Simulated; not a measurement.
# F6KTl2Mo, r2SCAN: a self-consistent calculation at fixed positions

Program: an electronic-structure code (development build), plane waves with its own PAW datasets. The cell is strained, with displaced atoms. It was generated, and needn't be a real material.

## Input

Lengths are in Å, energies in eV and positions fractional. Keys for the starting density, mixing and convergence are left out.

```yaml
crystal:
  lattice:
    - [0.012385, 4.426337, 4.345438]
    - [4.362141, -0.016899, 4.374721]
    - [4.372194, 4.465673, -0.026952]
  atoms:
    - { symbol: F, position: [0.769286, 0.239452, 0.224484] }
    - { symbol: F, position: [0.229898, 0.781756, 0.214965] }
    - { symbol: F, position: [0.204481, 0.76642, 0.794705] }
    - { symbol: F, position: [0.785757, 0.226438, 0.762852] }
    - { symbol: F, position: [0.215532, 0.235657, 0.780063] }
    - { symbol: F, position: [0.767157, 0.794288, 0.209018] }
    - { symbol: K, position: [0.480749, 0.498928, 0.504134] }
    - { symbol: Tl, position: [0.238996, 0.24684, 0.268438] }
    - { symbol: Tl, position: [0.786656, 0.706505, 0.761806] }
    - { symbol: Mo, position: [0.990005, 0.016144, 0.00189] }
kpoints:
  mp_grid: { grid: [4, 4, 4], shift: [0.0, 0.0, 0.5] }
magnetization:
  spin_polarized: false
scf:
  occupations: { method: gaussian, width: 0.2652 }
  lower_state_search: "off"
hamiltonian:
  pseudopotentials: { kind: paw }
  xc: r2scan
basis:
  ecutwfc: 500
```

## Result

- Free energy: -34290.4384 eV per cell, -3429.0438 eV per atom (its zero depends on the PAW datasets)
- Energy extrapolated to zero smearing: -34290.2154 eV per cell
- Valence electrons: 91
- k-points at the start of the run: 32
- Spin: not polarised

Electrons near each atom are the smooth valence density's integral over a sphere (radii in Å: F 0.96, K 1.40, Tl 1.40, Mo 1.40). The spheres may overlap, only waves up to 11 Å⁻¹ are summed, and the values aren't ionic charges.

| Atom | Electrons |
|---|---|
| F 1 | 6.78 |
| F 2 | 6.75 |
| F 3 | 6.75 |
| F 4 | 6.75 |
| F 5 | 6.78 |
| F 6 | 6.76 |
| K 7 | 8.00 |
| Tl 8 | 11.10 |
| Tl 9 | 11.11 |
| Mo 10 | 13.28 |

Long-wave Fourier components of the smooth valence density, as its integral over the cell times exp(-iG·r), in electrons:

| h k l | d, Å | Re | Im |
|---|---|---|---|
| 0 0 1 | 5.105 | 11.1 | 0.16 |
| 0 1 0 | 5.089 | 6.99 | -1.77 |
| 1 1 1 | 5.064 | 8.69 | -1.26 |
| 1 0 0 | 5.045 | 13.8 | -0.19 |
| 1 0 1 | 4.454 | 11.8 | 5.54 |
| 1 1 0 | 4.373 | 11.4 | -0.44 |
| 0 1 1 | 4.361 | 11.5 | -1.46 |
| 0 1 -1 | 3.141 | 17.5 | 5.71 |
| 1 1 2 | 3.124 | 17.3 | -1.63 |
| 1 -1 0 | 3.108 | 16.3 | -0.38 |
| 2 1 1 | 3.101 | 16.8 | 0.72 |
| 1 2 1 | 3.089 | 16.6 | 1.89 |
| 1 0 -1 | 3.087 | 17.7 | -1.45 |
| 1 0 2 | 2.689 | 1.58 | 0.15 |

This state isn't known to be the ground state.
